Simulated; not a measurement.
# Lu6Sb2Fe, PBE: a self-consistent calculation at fixed positions

Program: an electronic-structure code (development build), plane waves with its own PAW datasets. The cell is strained, with displaced atoms. It was generated, and needn't be a real material.

## Input

Lengths are in Å, energies in eV and positions fractional. Keys for the starting density, mixing and convergence are left out.

```yaml
crystal:
  lattice:
    - [8.120011, 0.001405, -0.034848]
    - [-4.058789, 7.069708, -0.024937]
    - [-0.01795, -0.025196, 4.253416]
  atoms:
    - { symbol: Lu, position: [0.577746, 0.943226, 0.55669] }
    - { symbol: Lu, position: [0.384812, 0.396516, 0.443313] }
    - { symbol: Lu, position: [0.998443, 0.583376, 0.380278] }
    - { symbol: Sb, position: [0.357895, 0.670965, 0.916809] }
    - { symbol: Sb, position: [0.657269, 0.308752, 0.911366] }
    - { symbol: Lu, position: [0.218564, 0.978426, 0.04255] }
    - { symbol: Lu, position: [0.749949, 0.720522, 0.001833] }
    - { symbol: Lu, position: [0.025885, 0.24216, 0.011789] }
    - { symbol: Fe, position: [0.987184, 0.031154, 0.453014] }
kpoints:
  mp_grid: { grid: [3, 3, 4], shift: [0.0, 0.5, 0.0] }
magnetization:
  spin_polarized: false
scf:
  occupations: { method: methfessel_paxton, width: 0.0784 }
  lower_state_search: "off"
hamiltonian:
  pseudopotentials: { kind: paw }
  xc: pbe
basis:
  ecutwfc: 420
```

## Result

- Free energy: -105845.8297 eV per cell, -11760.6477 eV per atom (its zero depends on the PAW datasets)
- Energy extrapolated to zero smearing: -105845.8307 eV per cell
- Valence electrons: 196
- k-points at the start of the run: 19
- Spin: not polarised

Electrons near each atom are the smooth valence density's integral over a sphere (radii in Å: Lu 1.40, Sb 1.40, Fe 1.40). The spheres may overlap, only waves up to 11 Å⁻¹ are summed, and the values aren't ionic charges.

| Atom | Electrons |
|---|---|
| Lu 1 | 22.91 |
| Lu 2 | 22.80 |
| Lu 3 | 22.77 |
| Sb 4 | 13.38 |
| Sb 5 | 13.18 |
| Lu 6 | 22.86 |
| Lu 7 | 22.86 |
| Lu 8 | 23.01 |
| Fe 9 | 15.58 |

Long-wave Fourier components of the smooth valence density, as its integral over the cell times exp(-iG·r), in electrons:

| h k l | d, Å | Re | Im |
|---|---|---|---|
| 0 1 0 | 7.070 | 6.60 | 4.69 |
| 1 0 0 | 7.042 | 11.9 | -5.50 |
| 1 -1 0 | 7.041 | 18.3 | 8.05 |
| 0 0 1 | 4.253 | 13.7 | -13.2 |
| 1 1 0 | 4.077 | -13.6 | -11.6 |
| 1 -2 0 | 4.076 | -8.50 | 15.7 |
| 2 -1 0 | 4.060 | -0.41 | -9.70 |
| 0 1 -1 | 3.664 | 6.25 | -7.69 |
| 1 0 -1 | 3.662 | 27.5 | 27.0 |
| 1 -1 -1 | 3.643 | 23.6 | -3.59 |
| 1 -1 1 | 3.638 | -4.49 | -22.5 |
| 0 1 1 | 3.625 | 5.13 | 11.5 |
| 1 0 1 | 3.619 | 2.49 | -25.5 |
| 0 2 0 | 3.535 | 8.79 | 4.02 |

This state isn't known to be the ground state.
